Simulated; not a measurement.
# H4PtNa2ZnF6Sn, a composed functional: a self-consistent calculation at fixed positions

Program: an electronic-structure code (development build), plane waves with its own PAW datasets. The cell is a stack of two films. It was generated, and needn't be a real material.

## Input

Lengths are in Å, energies in eV and positions fractional. Keys for the starting density, mixing and convergence are left out.

```yaml
crystal:
  lattice:
    - [5.133286, -0.007427, 0.010284]
    - [-2.44452, -4.632633, -0.014794]
    - [0.018597, 0.019646, 9.436915]
  atoms:
    - { symbol: H, position: [0.969442, 0.217183, 0.127176] }
    - { symbol: H, position: [0.511119, 0.790289, 0.140342] }
    - { symbol: H, position: [0.753157, 0.596632, 0.382171] }
    - { symbol: H, position: [0.188545, 0.992718, 0.388208] }
    - { symbol: Pt, position: [0.729124, 0.126361, 0.058672] }
    - { symbol: Na, position: [0.703605, 0.071254, 0.370263] }
    - { symbol: Na, position: [0.017617, 0.755563, 0.142935] }
    - { symbol: Zn, position: [0.792757, 0.622324, 0.564341] }
    - { symbol: F, position: [0.577825, 0.493817, 0.792503] }
    - { symbol: F, position: [0.069682, 0.553858, 0.891472] }
    - { symbol: F, position: [0.037001, 0.37494, 0.598984] }
    - { symbol: F, position: [0.689526, 0.039051, 0.793728] }
    - { symbol: F, position: [0.163906, 0.958147, 0.691582] }
    - { symbol: F, position: [0.505825, 0.844249, 0.516844] }
    - { symbol: Sn, position: [0.11453, 0.268264, 0.816832] }
kpoints:
  mp_grid: { grid: [4, 4, 2], shift: [0.0, 0.0, 0.5] }
magnetization:
  spin_polarized: false
scf:
  occupations: { method: fermi_dirac }
  lower_state_search: "off"
hamiltonian:
  pseudopotentials: { kind: paw }
  xc: { exchange: r2scan, correlation: pbesol }
basis:
  ecutwfc: 500
```

## Result

- Free energy: -29837.7044 eV per cell, -1989.1803 eV per atom (its zero depends on the PAW datasets)
- Energy extrapolated to zero smearing: -29837.6382 eV per cell
- Valence electrons: 108
- k-points at the start of the run: 16
- Spin: not polarised

Electrons near each atom are the smooth valence density's integral over a sphere (radii in Å: H 0.66, Pt 1.40, Na 1.40, Zn 1.40, F 0.96, Sn 1.40). The spheres may overlap, only waves up to 11 Å⁻¹ are summed, and the values aren't ionic charges.

| Atom | Electrons |
|---|---|
| H 1 | 1.13 |
| H 2 | 0.61 |
| H 3 | 0.60 |
| H 4 | 0.49 |
| Pt 5 | 17.25 |
| Na 6 | 8.82 |
| Na 7 | 8.19 |
| Zn 8 | 10.76 |
| F 9 | 6.69 |
| F 10 | 6.86 |
| F 11 | 6.70 |
| F 12 | 6.75 |
| F 13 | 6.69 |
| F 14 | 6.72 |
| Sn 15 | 12.77 |

Long-wave Fourier components of the smooth valence density, as its integral over the cell times exp(-iG·r), in electrons:

| h k l | d, Å | Re | Im |
|---|---|---|---|
| 0 0 1 | 9.437 | 3.77 | 23.3 |
| 0 0 2 | 4.718 | 2.34 | -7.64 |
| 0 1 0 | 4.636 | 8.65 | -6.04 |
| 1 0 0 | 4.543 | 15.0 | 23.1 |
| 1 -1 0 | 4.438 | -15.3 | 14.1 |
| 0 1 -1 | 4.168 | -3.66 | -0.88 |
| 0 1 1 | 4.154 | 11.4 | -27.0 |
| 1 0 1 | 4.096 | 18.5 | 5.32 |
| 1 0 -1 | 4.091 | -3.55 | -6.47 |
| 1 -1 1 | 4.024 | -11.4 | 17.4 |
| 1 -1 -1 | 4.007 | -5.30 | -5.51 |
| 0 1 -2 | 3.314 | -12.6 | 8.57 |
| 0 1 2 | 3.300 | 9.88 | 4.38 |
| 1 0 2 | 3.275 | 0.85 | 4.99 |

This state isn't known to be the ground state.
